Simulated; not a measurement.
# AgZnCd3, a composed functional: a self-consistent calculation at fixed positions

Program: an electronic-structure code (development build), plane waves with its own PAW datasets. The cell is a known structure type with other elements put in, at an estimated volume. It was generated, and needn't be a real material.

## Input

Lengths are in Å, energies in eV and positions fractional. Keys for the starting density, mixing and convergence are left out.

```yaml
crystal:
  lattice:
    - [4.672644, 0.0, 0.0]
    - [0.0, 4.672644, 0.0]
    - [0.0, 0.0, 4.672644]
  atoms:
    - { symbol: Ag, position: [0.0, 0.0, 0.0] }
    - { symbol: Zn, position: [0.5, 0.5, 0.5] }
    - { symbol: Cd, position: [0.0, 0.5, 0.5] }
    - { symbol: Cd, position: [0.5, 0.0, 0.5] }
    - { symbol: Cd, position: [0.5, 0.5, 0.0] }
kpoints:
  mp_grid: { grid: [4, 4, 4], shift: [0.5, 0.5, 0.5] }
magnetization:
  spin_polarized: false
scf:
  occupations: { method: fermi_dirac, width: 0.0929 }
  lower_state_search: "off"
hamiltonian:
  pseudopotentials: { kind: paw }
  xc: { exchange: rpbe, correlation: pbe }
basis:
  ecutwfc: 420
```

## Result

- Free energy: -35708.2490 eV per cell, -7141.6498 eV per atom (its zero depends on the PAW datasets)
- Energy extrapolated to zero smearing: -35708.2150 eV per cell
- Valence electrons: 91
- k-points at the start of the run: 4
- Spin: not polarised

Electrons near each atom are the smooth valence density's integral over a sphere (radii in Å: Ag 1.40, Zn 1.40, Cd 1.40). The spheres may overlap, only waves up to 11 Å⁻¹ are summed, and the values aren't ionic charges.

| Atom | Electrons |
|---|---|
| Ag 1 | 17.87 |
| Zn 2 | 12.32 |
| Cd 3 | 18.88 |
| Cd 4 | 18.88 |
| Cd 5 | 18.88 |

Long-wave Fourier components of the smooth valence density, as its integral over the cell times exp(-iG·r), in electrons:

| h k l | d, Å | Re | Im |
|---|---|---|---|
| 0 0 1 | 4.673 | -11.0 | 0.00 |
| 0 1 0 | 4.673 | -11.0 | 0.00 |
| 1 0 0 | 4.673 | -11.0 | 0.00 |
| 0 1 1 | 3.304 | 8.11 | 0.00 |
| 0 1 -1 | 3.304 | 8.11 | 0.00 |
| 1 0 1 | 3.304 | 8.11 | 0.00 |
| 1 0 -1 | 3.304 | 8.11 | 0.00 |
| 1 1 0 | 3.304 | 8.11 | 0.00 |
| 1 -1 0 | 3.304 | 8.11 | 0.00 |
| 1 1 1 | 2.698 | 41.0 | 0.00 |
| 1 1 -1 | 2.698 | 41.0 | 0.00 |
| 1 -1 1 | 2.698 | 41.0 | 0.00 |
| 1 -1 -1 | 2.698 | 41.0 | 0.00 |
| 0 0 2 | 2.336 | 50.1 | 0.00 |

This state isn't known to be the ground state.
